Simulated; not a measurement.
# Te2Cr2O7C2, revPBE: a self-consistent calculation at fixed positions

Program: an electronic-structure code (development build), plane waves with its own PAW datasets. The cell is a known structure type with other elements put in, at an estimated volume. It was generated, and needn't be a real material.

## Input

Lengths are in Å, energies in eV and positions fractional. Keys for the starting density, mixing and convergence are left out.

```yaml
crystal:
  lattice:
    - [4.7336922, 0.0, 0.0]
    - [-0.22744451, 4.95148778, 0.0]
    - [-0.20099297, -2.20156424, 6.66594425]
  atoms:
    - { symbol: Te, position: [0.28185, 0.69072, 0.17625] }
    - { symbol: Te, position: [0.71815, 0.30928, 0.82375] }
    - { symbol: Cr, position: [0.24744, 0.65149, 0.63469] }
    - { symbol: Cr, position: [0.75256, 0.34851, 0.36531] }
    - { symbol: O, position: [0.0771, 0.6035, 0.3735] }
    - { symbol: O, position: [0.9229, 0.3965, 0.6265] }
    - { symbol: O, position: [0.5139, 0.4005, 0.1472] }
    - { symbol: O, position: [0.4861, 0.5995, 0.8528] }
    - { symbol: O, position: [0.0, 0.5, 0.0] }
    - { symbol: O, position: [0.1536, 0.9444, 0.7641] }
    - { symbol: O, position: [0.8464, 0.0556, 0.2359] }
    - { symbol: C, position: [0.5746, 0.7462, 0.5158] }
    - { symbol: C, position: [0.4254, 0.2538, 0.4842] }
kpoints:
  mp_grid: { grid: [4, 4, 3], shift: [0.0, 0.5, 0.5] }
magnetization:
  spin_polarized: false
scf:
  occupations: { method: fermi_dirac }
  lower_state_search: "off"
hamiltonian:
  pseudopotentials: { kind: paw }
  xc: revpbe
basis:
  ecutwfc: 420
```

## Result

- Free energy: -25204.2438 eV per cell, -1938.7880 eV per atom (its zero depends on the PAW datasets)
- Energy extrapolated to zero smearing: -25204.2117 eV per cell
- Valence electrons: 110
- k-points at the start of the run: 24
- Spin: not polarised

Electrons near each atom are the smooth valence density's integral over a sphere (radii in Å: Te 1.40, Cr 1.40, O 0.95, C 1.06). The spheres may overlap, only waves up to 11 Å⁻¹ are summed, and the values aren't ionic charges.

| Atom | Electrons |
|---|---|
| Te 1 | 15.05 |
| Te 2 | 15.05 |
| Cr 3 | 15.67 |
| Cr 4 | 15.67 |
| O 5 | 5.88 |
| O 6 | 5.88 |
| O 7 | 5.84 |
| O 8 | 5.84 |
| O 9 | 6.01 |
| O 10 | 5.76 |
| O 11 | 5.76 |
| C 12 | 3.52 |
| C 13 | 3.52 |

Long-wave Fourier components of the smooth valence density, as its integral over the cell times exp(-iG·r), in electrons:

| h k l | d, Å | Re | Im |
|---|---|---|---|
| 0 0 1 | 6.666 | -5.97 | 0.00 |
| 1 0 0 | 4.724 | -0.20 | 0.00 |
| 0 1 0 | 4.702 | -34.7 | 0.00 |
| 0 1 -1 | 4.577 | -0.30 | 0.00 |
| 1 0 -1 | 3.939 | -5.63 | 0.00 |
| 1 0 1 | 3.775 | -1.80 | 0.00 |
| 1 -1 0 | 3.433 | -35.7 | 0.00 |
| 0 1 1 | 3.376 | 1.75 | 0.00 |
| 0 0 2 | 3.333 | -16.6 | 0.00 |
| 1 -1 1 | 3.329 | 10.8 | 0.00 |
| 1 1 -1 | 3.247 | -6.08 | 0.00 |
| 0 1 -2 | 3.240 | -25.4 | 0.00 |
| 1 1 0 | 3.240 | 39.6 | 0.00 |
| 1 -1 -1 | 2.834 | 3.68 | 0.00 |

This state isn't known to be the ground state.
